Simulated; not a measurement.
# Tl2Si2, r2SCAN with spin-orbit coupling: a self-consistent calculation at fixed positions

Program: an electronic-structure code (development build), plane waves with its own PAW datasets. The cell is a known structure type with other elements put in, then strained and with its atoms displaced. It was generated, and needn't be a real material.

## Input

Lengths are in Å, energies in eV and positions fractional. Keys for the starting density, mixing and convergence are left out.

```yaml
crystal:
  lattice:
    - [2.307609, 3.839485, -0.020909]
    - [-2.180201, 3.765926, -0.018897]
    - [-0.003243, -0.03705, 7.036267]
  atoms:
    - { symbol: Tl, position: [0.307858, 0.397506, 0.414165] }
    - { symbol: Tl, position: [0.682121, 0.661011, 0.868795] }
    - { symbol: Si, position: [0.305817, 0.397176, 0.988069] }
    - { symbol: Si, position: [0.636613, 0.716246, 0.486304] }
kpoints:
  mp_grid: { grid: [5, 5, 3], shift: [0.5, 0.0, 0.5] }
magnetization:
  noncollinear: true
  spin_orbit: true
scf:
  occupations: { method: fermi_dirac }
hamiltonian:
  pseudopotentials: { kind: paw_fr }
  xc: r2scan
basis:
  ecutwfc: 500
```

## Result

- Free energy: -24126.0794 eV per cell, -6031.5199 eV per atom (its zero depends on the PAW datasets)
- Energy extrapolated to zero smearing: -24126.0313 eV per cell
- Valence electrons: 34
- k-points at the start of the run: 38
- Spin: spinor wavefunctions, with every site's spin moment under 0.01 μB

Electrons near each atom are the smooth valence density's integral over a sphere (radii in Å: Tl 1.40, Si 1.40). The spheres may overlap, only waves up to 11 Å⁻¹ are summed, and the values aren't ionic charges.

| Atom | Electrons |
|---|---|
| Tl 1 | 11.42 |
| Tl 2 | 11.42 |
| Si 3 | 2.99 |
| Si 4 | 3.16 |

Long-wave Fourier components of the smooth valence density, as its integral over the cell times exp(-iG·r), in electrons:

| h k l | d, Å | Re | Im |
|---|---|---|---|
| 0 0 1 | 7.036 | -2.04 | 2.47 |
| 1 0 0 | 3.921 | -8.54 | -0.50 |
| 0 1 0 | 3.809 | -13.1 | 2.82 |
| 1 1 0 | 3.801 | -8.64 | 1.32 |
| 0 0 2 | 3.518 | 6.17 | 15.6 |
| 1 0 -1 | 3.434 | 9.49 | 9.70 |
| 1 0 1 | 3.416 | -8.17 | 7.84 |
| 1 1 -1 | 3.359 | -8.97 | -6.36 |
| 0 1 -1 | 3.356 | 8.76 | 6.18 |
| 0 1 1 | 3.343 | -5.28 | 6.35 |
| 1 1 1 | 3.330 | 7.65 | -10.3 |
| 1 0 -2 | 2.626 | -0.98 | 1.24 |
| 1 0 2 | 2.611 | -1.85 | -7.41 |
| 1 1 -2 | 2.595 | -0.91 | 7.76 |

This state isn't known to be the ground state.
